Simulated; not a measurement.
# K4Zn2Cl8, BLYP: a self-consistent calculation at fixed positions

Program: an electronic-structure code (development build), plane waves with its own PAW datasets. The cell is a known structure type with other elements put in, then strained and with its atoms displaced. It was generated, and needn't be a real material.

## Input

Lengths are in Å, energies in eV and positions fractional. Keys for the starting density, mixing and convergence are left out.

```yaml
crystal:
  lattice:
    - [7.105458, 0.052299, 0.013933]
    - [0.053816, 6.854954, 0.210668]
    - [-2.833946, 0.222083, 7.982059]
  atoms:
    - { symbol: K, position: [0.786527, 0.232896, 0.562148] }
    - { symbol: K, position: [0.214224, 0.728775, 0.421732] }
    - { symbol: K, position: [0.704835, 0.243566, 0.048703] }
    - { symbol: K, position: [0.294771, 0.74608, 0.964142] }
    - { symbol: Zn, position: [0.260558, 0.275128, 0.222371] }
    - { symbol: Zn, position: [0.716536, 0.75147, 0.790598] }
    - { symbol: Cl, position: [0.089373, 0.291677, 0.917475] }
    - { symbol: Cl, position: [0.885122, 0.751322, 0.052068] }
    - { symbol: Cl, position: [0.060934, 0.282642, 0.360431] }
    - { symbol: Cl, position: [0.935325, 0.759357, 0.623965] }
    - { symbol: Cl, position: [0.500976, 0.998736, 0.255181] }
    - { symbol: Cl, position: [0.485652, 0.505136, 0.731052] }
    - { symbol: Cl, position: [0.500323, 0.503034, 0.247474] }
    - { symbol: Cl, position: [0.507677, 0.023856, 0.735551] }
kpoints:
  mp_grid: { grid: [3, 3, 3], shift: [0.0, 0.0, 0.0] }
magnetization:
  spin_polarized: false
scf:
  occupations: { method: fermi_dirac }
  lower_state_search: "off"
hamiltonian:
  pseudopotentials: { kind: paw }
  xc: blyp
basis:
  ecutwfc: 420
```

## Result

- Free energy: -21530.7025 eV per cell, -1537.9073 eV per atom (its zero depends on the PAW datasets)
- Energy extrapolated to zero smearing: -21530.7025 eV per cell
- Valence electrons: 116
- k-points at the start of the run: 14
- Spin: not polarised

Electrons near each atom are the smooth valence density's integral over a sphere (radii in Å: K 1.40, Zn 1.40, Cl 1.28). The spheres may overlap, only waves up to 11 Å⁻¹ are summed, and the values aren't ionic charges.

| Atom | Electrons |
|---|---|
| K 1 | 7.82 |
| K 2 | 7.82 |
| K 3 | 7.84 |
| K 4 | 7.85 |
| Zn 5 | 11.38 |
| Zn 6 | 11.46 |
| Cl 7 | 6.20 |
| Cl 8 | 6.29 |
| Cl 9 | 6.31 |
| Cl 10 | 6.22 |
| Cl 11 | 6.22 |
| Cl 12 | 6.25 |
| Cl 13 | 6.27 |
| Cl 14 | 6.25 |

Long-wave Fourier components of the smooth valence density, as its integral over the cell times exp(-iG·r), in electrons:

| h k l | d, Å | Re | Im |
|---|---|---|---|
| 0 0 1 | 7.976 | 7.32 | -0.81 |
| 0 1 0 | 6.845 | -4.19 | -0.09 |
| 1 0 0 | 6.697 | -7.28 | 0.51 |
| 1 0 -1 | 6.260 | 18.1 | 1.65 |
| 0 1 1 | 5.359 | -21.6 | 4.07 |
| 0 1 -1 | 5.044 | 19.5 | -1.19 |
| 1 1 0 | 4.872 | -5.88 | 4.57 |
| 1 -1 0 | 4.706 | 2.12 | 7.03 |
| 1 -1 -1 | 4.655 | 5.60 | -1.18 |
| 1 1 -1 | 4.584 | -8.04 | -0.80 |
| 1 0 1 | 4.450 | -25.8 | 0.36 |
| 1 0 -2 | 4.077 | 9.22 | 0.21 |
| 0 0 2 | 3.988 | -12.2 | 0.62 |
| 1 1 1 | 3.832 | -4.81 | -1.61 |

This state isn't known to be the ground state.
